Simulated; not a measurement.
# Sb2Ni2Tb2, PBE +U: a self-consistent calculation at fixed positions

Program: an electronic-structure code (development build), plane waves with its own PAW datasets. The cell matches entry 1537829 of the Crystallography Open Database, at 0.992 times its volume per atom.

## Input

Lengths are in Å, energies in eV and positions fractional. Keys for the starting density, mixing and convergence are left out.

```yaml
crystal:
  lattice:
    - [3.15459737, 3.15459737, 6.30919474]
    - [6.30919474, 3.15459737, 3.15459737]
    - [3.15459737, 6.30919474, 3.15459737]
  atoms:
    - { symbol: Sb, position: [0.0, 0.0, 0.0] }
    - { symbol: Sb, position: [0.5, 0.5, 0.5] }
    - { symbol: Ni, position: [0.125, 0.125, 0.125], spin: 2.0 }
    - { symbol: Ni, position: [0.625, 0.625, 0.625], spin: -2.0 }
    - { symbol: Tb, position: [0.25, 0.25, 0.25], spin: 6.0 }
    - { symbol: Tb, position: [0.75, 0.75, 0.75], spin: -6.0 }
kpoints:
  mp_grid: { grid: [5, 5, 5], shift: [0.0, 0.0, 0.0] }
magnetization:
  spin_polarized: true
scf:
  occupations: { method: cold, width: 0.171 }
hamiltonian:
  pseudopotentials: { kind: paw }
  xc: pbe
  hubbard:
    projectors: atomic
    sites:
      - { species: Ni, l: d, u_eff: 1.79 }
      - { species: Tb, l: f, u_eff: 6.92 }
basis:
  ecutwfc: 420
```

## Result

- Free energy: -44539.0246 eV per cell, -7423.1708 eV per atom (its zero depends on the PAW datasets)
- Energy extrapolated to zero smearing: -44539.0249 eV per cell
- Valence electrons: 104
- k-points at the start of the run: 19
- Spin: collinear
- Total spin moment of the cell: about 0.0 μB

Electrons near each atom are the smooth valence density's integral over a sphere (radii in Å: Sb 1.40, Ni 1.38, Tb 1.40). The spheres may overlap, only waves up to 11 Å⁻¹ are summed, and the values aren't ionic charges. The spin moments are the program's own, from other spheres that don't overlap.

| Atom | Electrons | Spin moment, μB |
|---|---|---|
| Sb 1 | 13.29 | 0.00 |
| Sb 2 | 13.29 | 0.00 |
| Ni 3 | 17.85 | 0.04 |
| Ni 4 | 17.85 | -0.04 |
| Tb 5 | 16.87 | 6.05 |
| Tb 6 | 16.87 | -6.05 |

Long-wave Fourier components of the smooth valence density, as its integral over the cell times exp(-iG·r), in electrons:

| h k l | d, Å | Re | Im |
|---|---|---|---|
| 1 1 0 | 3.643 | -5.72 | -29.7 |
| 0 1 1 | 3.643 | -5.72 | -29.7 |
| 2 2 2 | 3.643 | -5.72 | 29.8 |
| 1 0 1 | 3.643 | -5.72 | -29.7 |
| 1 2 1 | 3.155 | 14.4 | -0.01 |
| 1 1 2 | 3.155 | 14.4 | -0.01 |
| 2 1 1 | 3.155 | 14.4 | -0.01 |
| 0 1 -1 | 2.231 | 53.4 | 0.00 |
| 1 0 -1 | 2.231 | 53.4 | 0.00 |
| 3 2 3 | 2.231 | 53.3 | 0.00 |
| 3 3 2 | 2.231 | 53.3 | 0.00 |
| 1 -1 0 | 2.231 | 53.4 | 0.00 |
| 2 3 3 | 2.231 | 53.3 | 0.00 |
| 3 2 1 | 1.902 | -3.16 | 20.0 |

This state isn't known to be the ground state. An open f shell has many self-consistent states, and a run often ends in a higher one.
